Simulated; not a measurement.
# C4O4, a composed functional: a self-consistent calculation at fixed positions

Program: an electronic-structure code (development build), plane waves with its own PAW datasets. The cell matches entry 1010305 of the Crystallography Open Database, at 1.000 times its volume per atom.

## Input

Lengths are in Å, energies in eV and positions fractional. Keys for the starting density, mixing and convergence are left out.

```yaml
crystal:
  lattice:
    - [5.63, 0.0, 0.0]
    - [0.0, 5.63, 0.0]
    - [0.0, 0.0, 5.63]
  atoms:
    - { symbol: C, position: [0.958, 0.958, 0.958] }
    - { symbol: C, position: [0.542, 0.042, 0.458] }
    - { symbol: C, position: [0.458, 0.542, 0.042] }
    - { symbol: C, position: [0.042, 0.458, 0.542] }
    - { symbol: O, position: [0.067, 0.067, 0.067] }
    - { symbol: O, position: [0.433, 0.933, 0.567] }
    - { symbol: O, position: [0.567, 0.433, 0.933] }
    - { symbol: O, position: [0.933, 0.567, 0.433] }
kpoints:
  mp_grid: { grid: [3, 3, 3], shift: [0.5, 0.5, 0.5] }
magnetization:
  spin_polarized: false
scf:
  occupations: { method: fermi_dirac }
  lower_state_search: "off"
hamiltonian:
  pseudopotentials: { kind: paw }
  xc:
    exchange: { pbe: { weight: 1.0, kappa: 0.855, mu: 0.1642 } }
    correlation: pbe
basis:
  ecutwfc: 420
```

## Result

- Free energy: -3236.5652 eV per cell, -404.5706 eV per atom (its zero depends on the PAW datasets)
- Energy extrapolated to zero smearing: -3236.5652 eV per cell
- Valence electrons: 40
- k-points at the start of the run: 4
- Spin: not polarised

Electrons near each atom are the smooth valence density's integral over a sphere (radii in Å: C 1.06, O 0.95). The spheres may overlap, only waves up to 11 Å⁻¹ are summed, and the values aren't ionic charges.

| Atom | Electrons |
|---|---|
| C 1 | 5.14 |
| C 2 | 5.14 |
| C 3 | 5.14 |
| C 4 | 5.14 |
| O 5 | 6.13 |
| O 6 | 6.13 |
| O 7 | 6.13 |
| O 8 | 6.13 |

Long-wave Fourier components of the smooth valence density, as its integral over the cell times exp(-iG·r), in electrons:

| h k l | d, Å | Re | Im |
|---|---|---|---|
| 0 1 1 | 3.981 | 0.00 | -4.42 |
| 0 1 -1 | 3.981 | 0.00 | -4.42 |
| 1 0 1 | 3.981 | 0.00 | -4.42 |
| 1 0 -1 | 3.981 | 0.00 | 4.42 |
| 1 1 0 | 3.981 | 0.00 | -4.42 |
| 1 -1 0 | 3.981 | 0.00 | -4.42 |
| 1 1 1 | 3.251 | 22.2 | 0.93 |
| 1 1 -1 | 3.251 | 22.2 | -0.93 |
| 1 -1 1 | 3.251 | 22.2 | -0.93 |
| 1 -1 -1 | 3.251 | 22.2 | 0.93 |
| 0 0 2 | 2.815 | 17.9 | 0.00 |
| 0 2 0 | 2.815 | 17.9 | 0.00 |
| 2 0 0 | 2.815 | 17.9 | 0.00 |
| 0 1 2 | 2.518 | 0.00 | -6.75 |

This state isn't known to be the ground state.
